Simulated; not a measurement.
# Se2K2Cu2, a composed functional: a self-consistent calculation at fixed positions

Program: an electronic-structure code (development build), plane waves with its own PAW datasets. The cell matches entry 7221372 of the Crystallography Open Database, at 1.038 times its volume per atom.

## Input

Lengths are in Å, energies in eV and positions fractional. Keys for the starting density, mixing and convergence are left out.

```yaml
crystal:
  lattice:
    - [4.23178983, 0.0, 0.0]
    - [-2.11589492, 3.66484136, 0.0]
    - [0.0, 0.0, 9.65819976]
  atoms:
    - { symbol: Se, position: [0.3333, 0.6667, 0.25] }
    - { symbol: Se, position: [0.6666, 0.3333, 0.75] }
    - { symbol: K, position: [0.0, 0.0, 0.0] }
    - { symbol: K, position: [0.0, 0.0, 0.5] }
    - { symbol: Cu, position: [0.3333, 0.6667, 0.75], spin: 1.0 }
    - { symbol: Cu, position: [0.6666, 0.3333, 0.25], spin: 1.0 }
kpoints:
  mp_grid: { grid: [3, 3, 1], shift: [0, 0, 0] }
magnetization:
  spin_polarized: true
scf:
  occupations: { method: fermi_dirac }
hamiltonian:
  pseudopotentials: { kind: paw }
  xc:
    exchange: pbe
    correlation: pbe
    exx: { coeff: 0.161, omega: 0.245 }
basis:
  ecutwfc: 420
```

## Result

The hybrid ran on the mesh above. Its free energy and density were then corrected to a 5×5×2 mesh, by adding the change that a PBE run showed between the two meshes.

- Free energy: -27270.3056 eV per cell, -4545.0509 eV per atom (its zero depends on the PAW datasets)
- Valence electrons: 88
- k-points at the start of the run: 4
- Spin: collinear, with every site's spin moment under 0.01 μB

Electrons near each atom are the smooth valence density's integral over a sphere (radii in Å: Se 1.40, K 1.40, Cu 1.40). The spheres may overlap, only waves up to 11 Å⁻¹ are summed, and the values aren't ionic charges.

| Atom | Electrons |
|---|---|
| Se 1 | 15.10 |
| Se 2 | 15.10 |
| K 3 | 7.76 |
| K 4 | 7.76 |
| Cu 5 | 18.49 |
| Cu 6 | 18.49 |

Long-wave Fourier components of the smooth valence density, as its integral over the cell times exp(-iG·r), in electrons:

| h k l | d, Å | Re | Im |
|---|---|---|---|
| 0 0 2 | 4.829 | -47.7 | 0.00 |
| 0 1 0 | 3.665 | -16.2 | 0.00 |
| 1 0 0 | 3.665 | -16.2 | -0.01 |
| 1 -1 0 | 3.665 | -16.2 | -0.01 |
| 0 1 1 | 3.426 | -6.18 | 0.00 |
| 0 1 -1 | 3.426 | 6.18 | 0.00 |
| 1 0 1 | 3.426 | 6.17 | 0.00 |
| 1 0 -1 | 3.426 | -6.17 | 0.00 |
| 1 -1 1 | 3.426 | -6.17 | 0.00 |
| 1 -1 -1 | 3.426 | 6.17 | 0.00 |
| 0 1 2 | 2.919 | 35.0 | 0.00 |
| 0 1 -2 | 2.919 | 35.0 | 0.00 |
| 1 0 2 | 2.919 | 35.0 | 0.01 |
| 1 0 -2 | 2.919 | 35.0 | 0.01 |

This state isn't known to be the ground state.
